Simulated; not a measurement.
# Na8Pt4O8, a composed functional: a self-consistent calculation at fixed positions

Program: an electronic-structure code (development build), plane waves with its own PAW datasets. The cell is a crystal's, with a point defect. It was generated, and needn't be a real material. It carries a charge of -1 e.

## Input

Lengths are in Å, energies in eV and positions fractional. Keys for the starting density, mixing and convergence are left out.

```yaml
crystal:
  lattice:
    - [0.174067, 6.421118, -0.067363]
    - [6.974354, -1.465137, 5.126534]
    - [2.217722, 1.721019, -4.889701]
  atoms:
    - { symbol: Na, position: [0.175498, 0.163252, 0.5152] }
    - { symbol: Na, position: [0.171202, 0.664911, 0.038595] }
    - { symbol: Na, position: [0.656047, 0.169594, 0.514115] }
    - { symbol: Na, position: [0.688973, 0.645568, 0.011029] }
    - { symbol: Na, position: [0.341613, 0.353843, 0.974964] }
    - { symbol: Na, position: [0.334803, 0.853931, 0.488279] }
    - { symbol: Na, position: [0.846456, 0.348538, 0.98049] }
    - { symbol: Na, position: [0.85971, 0.838145, 0.474744] }
    - { symbol: Pt, position: [0.179016, 0.430506, 0.718388] }
    - { symbol: O, position: [0.170676, 0.906827, 0.198131] }
    - { symbol: O, position: [0.709516, 0.447938, 0.701] }
    - { symbol: O, position: [0.688306, 0.922429, 0.214666] }
    - { symbol: O, position: [0.310406, 0.064608, 0.78727] }
    - { symbol: O, position: [0.32268, 0.583021, 0.290851] }
    - { symbol: O, position: [0.80599, 0.054363, 0.80778] }
    - { symbol: O, position: [0.848141, 0.568261, 0.272071] }
    - { symbol: O, position: [0.008719, 0.996291, 0.999182] }
    - { symbol: Pt, position: [0.980745, 0.512813, 0.514829] }
    - { symbol: Pt, position: [0.507199, 0.009796, 0.989898] }
    - { symbol: Pt, position: [0.48946, 0.501636, 0.502927] }
kpoints:
  mp_grid: { grid: [3, 2, 4], shift: [0.5, 0.5, 0.0] }
magnetization:
  spin_polarized: false
scf:
  occupations: { method: gaussian, width: 0.1708 }
  lower_state_search: "off"
hamiltonian:
  pseudopotentials: { kind: paw }
  xc: { exchange: b88, correlation: lyp }
total_charge: -1
basis:
  ecutwfc: 420
```

## Result

- Free energy: -66646.8180 eV per cell, -3332.3409 eV per atom (its zero depends on the PAW datasets)
- Energy extrapolated to zero smearing: -66646.7662 eV per cell
- Valence electrons: 193
- k-points at the start of the run: 12
- Spin: not polarised

Electrons near each atom are the smooth valence density's integral over a sphere (radii in Å: Na 1.40, Pt 1.40, O 0.95). The spheres may overlap, only waves up to 11 Å⁻¹ are summed, and the values aren't ionic charges.

| Atom | Electrons |
|---|---|
| Na 1 | 8.60 |
| Na 2 | 8.86 |
| Na 3 | 8.35 |
| Na 4 | 8.54 |
| Na 5 | 8.66 |
| Na 6 | 8.50 |
| Na 7 | 8.70 |
| Na 8 | 8.49 |
| Pt 9 | 18.18 |
| O 10 | 5.54 |
| O 11 | 5.80 |
| O 12 | 5.48 |
| O 13 | 5.53 |
| O 14 | 5.61 |
| O 15 | 5.61 |
| O 16 | 5.68 |
| O 17 | 5.21 |
| Pt 18 | 17.76 |
| Pt 19 | 17.06 |
| Pt 20 | 17.56 |

Long-wave Fourier components of the smooth valence density, as the integral over the cell of the density times exp(-iG·r), in electrons:

| h k l | d, Å | Re | Im |
|---|---|---|---|
| 0 1 0 | 8.485 | -22.5 | -1.60 |
| 1 0 0 | 6.057 | -2.27 | -8.78 |
| 0 0 1 | 5.214 | -10.2 | 11.1 |
| 1 -1 0 | 5.123 | -11.2 | 2.58 |
| 0 1 -1 | 4.926 | -1.99 | 9.00 |
| 1 1 0 | 4.757 | -17.5 | 8.49 |
| 1 0 1 | 4.713 | -0.52 | 5.43 |
| 1 -1 1 | 4.642 | -17.9 | 1.28 |
| 0 2 0 | 4.243 | 55.4 | 4.93 |
| 0 1 1 | 4.078 | 50.4 | -8.00 |
| 1 1 1 | 3.742 | -7.83 | -10.0 |
| 0 2 -1 | 3.691 | 0.94 | -11.5 |
| 1 -2 1 | 3.638 | -0.99 | -3.81 |
| 1 -2 0 | 3.611 | -12.9 | -5.77 |

This state isn't known to be the ground state.
